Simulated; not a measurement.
# V4Zr2, r2SCAN with spin-orbit coupling: a self-consistent calculation at fixed positions

Program: an electronic-structure code (development build), plane waves with its own PAW datasets. The cell matches entry 1539828 of the Crystallography Open Database, at 1.040 times its volume per atom.

## Input

Lengths are in Å, energies in eV and positions fractional. Keys for the starting density, mixing and convergence are left out.

```yaml
crystal:
  lattice:
    - [0.0, 3.768321, 3.768321]
    - [3.768321, 0.0, 3.768321]
    - [3.768321, 3.768321, 0.0]
  atoms:
    - { symbol: V, position: [0.625, 0.625, 0.625] }
    - { symbol: V, position: [0.125, 0.625, 0.625] }
    - { symbol: V, position: [0.625, 0.625, 0.125] }
    - { symbol: V, position: [0.625, 0.125, 0.625] }
    - { symbol: Zr, position: [0.0, 0.0, 0.0] }
    - { symbol: Zr, position: [0.25, 0.25, 0.25] }
kpoints:
  mp_grid: { grid: [4, 4, 4], shift: [0.0, 0.0, 0.0] }
magnetization:
  noncollinear: true
  spin_orbit: true
scf:
  occupations: { method: fermi_dirac }
hamiltonian:
  pseudopotentials: { kind: paw_fr }
  xc: r2scan
basis:
  ecutwfc: 500
```

## Result

- Free energy: -20044.2049 eV per cell, -3340.7008 eV per atom (its zero depends on the PAW datasets)
- Energy extrapolated to zero smearing: -20043.9702 eV per cell
- Valence electrons: 76
- k-points at the start of the run: 8
- Spin: spinor wavefunctions, with every site's spin moment under 0.01 μB

Electrons near each atom are the smooth valence density's integral over a sphere (radii in Å: V 1.40, Zr 1.40). The spheres may overlap, only waves up to 11 Å⁻¹ are summed, and the values aren't ionic charges.

| Atom | Electrons |
|---|---|
| V 1 | 12.23 |
| V 2 | 12.23 |
| V 3 | 12.23 |
| V 4 | 12.23 |
| Zr 5 | 9.96 |
| Zr 6 | 9.96 |

Long-wave Fourier components of the smooth valence density, as its integral over the cell times exp(-iG·r), in electrons:

| h k l | d, Å | Re | Im |
|---|---|---|---|
| 0 1 0 | 4.351 | -6.30 | 6.30 |
| 1 0 0 | 4.351 | -6.30 | 6.30 |
| 0 0 1 | 4.351 | -6.30 | 6.30 |
| 1 1 1 | 4.351 | -6.30 | -6.30 |
| 1 -1 0 | 2.665 | 10.1 | 0.00 |
| 0 1 -1 | 2.665 | 10.1 | 0.00 |
| 1 0 -1 | 2.665 | 10.1 | 0.00 |
| 1 2 1 | 2.665 | 10.1 | 0.00 |
| 2 1 1 | 2.665 | 10.1 | 0.00 |
| 1 1 2 | 2.665 | 10.1 | 0.00 |
| 1 -1 1 | 2.272 | 13.1 | -13.1 |
| 1 -1 -1 | 2.272 | 13.1 | 13.1 |
| 0 1 2 | 2.272 | 13.1 | 13.1 |
| 0 2 1 | 2.272 | 13.1 | 13.1 |

This state isn't known to be the ground state.
